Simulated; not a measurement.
# Fe2Sn2Ru4F6BiPt, PBEsol: a self-consistent calculation at fixed positions

Program: an electronic-structure code (development build), plane waves with its own PAW datasets. The cell is a stack of two films. It was generated, and needn't be a real material.

## Input

Lengths are in Å, energies in eV and positions fractional. Keys for the starting density, mixing and convergence are left out.

```yaml
crystal:
  lattice:
    - [4.773291, -0.007175, -0.021216]
    - [2.392858, -4.11286, -0.042754]
    - [-0.054028, 0.094526, 12.127905]
  atoms:
    - { symbol: Fe, position: [0.313997, 0.768928, 0.201383], spin: 4.0 }
    - { symbol: Fe, position: [0.621381, 0.141795, 0.452419], spin: 4.0 }
    - { symbol: Sn, position: [0.624244, 0.112315, 0.081794] }
    - { symbol: Sn, position: [0.948146, 0.432588, 0.32091] }
    - { symbol: Ru, position: [0.237482, 0.832311, 0.020129], spin: 2.0 }
    - { symbol: Ru, position: [0.613709, 0.126754, 0.280202], spin: 2.0 }
    - { symbol: Ru, position: [0.959704, 0.417636, 0.139518], spin: 2.0 }
    - { symbol: Ru, position: [0.316945, 0.744305, 0.397321], spin: 2.0 }
    - { symbol: F, position: [0.73611, 0.132548, 0.729128] }
    - { symbol: F, position: [0.066335, 0.517196, 0.722158] }
    - { symbol: F, position: [0.407996, 0.806775, 0.71084] }
    - { symbol: F, position: [0.668569, 0.540878, 0.915762] }
    - { symbol: F, position: [0.320615, 0.175302, 0.940378] }
    - { symbol: F, position: [0.043973, 0.808446, 0.913425] }
    - { symbol: Bi, position: [0.096148, 0.134065, 0.568591] }
    - { symbol: Pt, position: [0.741535, 0.857541, 0.813754] }
kpoints:
  mp_grid: { grid: [5, 5, 2], shift: [0.5, 0.0, 0.5] }
magnetization:
  spin_polarized: true
scf:
  occupations: { method: cold, width: 0.0172 }
hamiltonian:
  pseudopotentials: { kind: paw }
  xc: pbesol
basis:
  ecutwfc: 420
```

## Result

- Free energy: -73473.9283 eV per cell, -4592.1205 eV per atom (its zero depends on the PAW datasets)
- Energy extrapolated to zero smearing: -73473.9283 eV per cell
- Valence electrons: 199
- k-points at the start of the run: 25
- Spin: collinear
- Total spin moment of the cell: about 7.4 μB

Electrons near each atom are the smooth valence density's integral over a sphere (radii in Å: Fe 1.40, Sn 1.40, Ru 1.40, F 0.96, Bi 1.40, Pt 1.40). The spheres may overlap, only waves up to 11 Å⁻¹ are summed, and the values aren't ionic charges. The spin moments are the program's own, from other spheres that don't overlap.

| Atom | Electrons | Spin moment, μB |
|---|---|---|
| Fe 1 | 15.86 | 2.60 |
| Fe 2 | 15.91 | 2.54 |
| Sn 3 | 12.58 | 0.00 |
| Sn 4 | 12.77 | 0.00 |
| Ru 5 | 16.37 | 0.10 |
| Ru 6 | 15.53 | 0.48 |
| Ru 7 | 15.36 | 0.24 |
| Ru 8 | 15.19 | 0.61 |
| F 9 | 6.95 | 0.00 |
| F 10 | 6.69 | 0.03 |
| F 11 | 6.65 | 0.00 |
| F 12 | 6.67 | 0.00 |
| F 13 | 6.69 | 0.02 |
| F 14 | 7.17 | 0.01 |
| Bi 15 | 12.81 | -0.02 |
| Pt 16 | 18.17 | 0.08 |

Long-wave Fourier components of the smooth valence density, as its integral over the cell times exp(-iG·r), in electrons:

| h k l | d, Å | Re | Im |
|---|---|---|---|
| 0 0 1 | 12.126 | 13.8 | -24.7 |
| 0 0 2 | 6.063 | -9.61 | 10.9 |
| 1 1 0 | 4.133 | 6.67 | 1.54 |
| 1 0 0 | 4.122 | -5.76 | 1.20 |
| 0 1 0 | 4.109 | 25.8 | 6.28 |
| 0 0 3 | 4.042 | -0.78 | -14.4 |
| 1 1 -1 | 3.930 | 0.39 | 12.8 |
| 0 1 -1 | 3.910 | 9.05 | 9.71 |
| 1 0 1 | 3.903 | -6.56 | 7.32 |
| 1 0 -1 | 3.903 | 13.9 | -9.75 |
| 1 1 1 | 3.893 | -10.7 | -13.9 |
| 0 1 1 | 3.873 | -13.8 | 28.0 |
| 1 1 -2 | 3.440 | 33.3 | -0.98 |
| 0 1 -2 | 3.426 | 25.0 | -11.9 |

This state isn't known to be the ground state.
